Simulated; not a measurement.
# I2O5FLi2, r2SCAN: a self-consistent calculation at fixed positions

Program: an electronic-structure code (development build), plane waves with its own PAW datasets. The cell is a crystal's, with a point defect. It was generated, and needn't be a real material.

## Input

Lengths are in Å, energies in eV and positions fractional. Keys for the starting density, mixing and convergence are left out.

```yaml
crystal:
  lattice:
    - [2.662231, 4.706327, -0.061374]
    - [-2.70859, 4.733093, -0.057092]
    - [-0.004042, -0.064568, 5.229591]
  atoms:
    - { symbol: I, position: [0.35465, 0.331626, 0.241169] }
    - { symbol: I, position: [0.683665, 0.657227, 0.746157] }
    - { symbol: O, position: [0.331811, 0.677054, 0.004796] }
    - { symbol: O, position: [0.328183, 0.999366, 0.505215] }
    - { symbol: O, position: [0.99441, 0.324166, 0.00193] }
    - { symbol: O, position: [0.673891, 0.317134, 0.508936] }
    - { symbol: F, position: [0.658203, 0.004873, 0.988182] }
    - { symbol: O, position: [0.017283, 0.667585, 0.517963] }
    - { symbol: Li, position: [0.98975, 0.999099, 0.249122] }
    - { symbol: Li, position: [0.005694, 0.004482, 0.762048] }
kpoints:
  mp_grid: { grid: [4, 4, 4], shift: [0.0, 0.5, 0.5] }
magnetization:
  spin_polarized: false
scf:
  occupations: { method: fermi_dirac }
  lower_state_search: "off"
hamiltonian:
  pseudopotentials: { kind: paw }
  xc: r2scan
total_charge: -1
basis:
  ecutwfc: 500
```

## Result

- Free energy: -19101.9571 eV per cell, -1910.1957 eV per atom (its zero depends on the PAW datasets)
- Energy extrapolated to zero smearing: -19101.9082 eV per cell
- Valence electrons: 78
- k-points at the start of the run: 32
- Spin: not polarised

Electrons near each atom are the smooth valence density's integral over a sphere (radii in Å: I 1.40, O 0.95, F 0.96, Li 1.40). The spheres may overlap, only waves up to 11 Å⁻¹ are summed, and the values aren't ionic charges.

| Atom | Electrons |
|---|---|
| I 1 | 14.94 |
| I 2 | 14.95 |
| O 3 | 5.58 |
| O 4 | 5.56 |
| O 5 | 5.60 |
| O 6 | 5.60 |
| F 7 | 6.77 |
| O 8 | 5.57 |
| Li 9 | 2.97 |
| Li 10 | 3.10 |

Long-wave Fourier components of the smooth valence density, as its integral over the cell times exp(-iG·r), in electrons:

| h k l | d, Å | Re | Im |
|---|---|---|---|
| 0 0 1 | 5.228 | 1.51 | 1.37 |
| 1 1 0 | 4.718 | -7.06 | 1.70 |
| 0 1 0 | 4.688 | -7.02 | -0.91 |
| 1 0 0 | 4.648 | -9.03 | 1.81 |
| 1 1 -1 | 3.547 | -19.8 | 2.66 |
| 0 1 -1 | 3.509 | 19.8 | -0.36 |
| 1 0 -1 | 3.498 | 18.0 | -1.87 |
| 0 1 1 | 3.472 | -17.9 | -1.07 |
| 1 1 1 | 3.460 | 18.0 | -1.44 |
| 1 0 1 | 3.450 | -20.0 | 2.96 |
| 1 2 0 | 2.726 | 8.89 | -0.29 |
| 2 1 0 | 2.703 | 9.39 | -4.62 |
| 1 -1 0 | 2.685 | 6.97 | -1.65 |
| 0 0 2 | 2.614 | 3.96 | -2.36 |

This state isn't known to be the ground state.
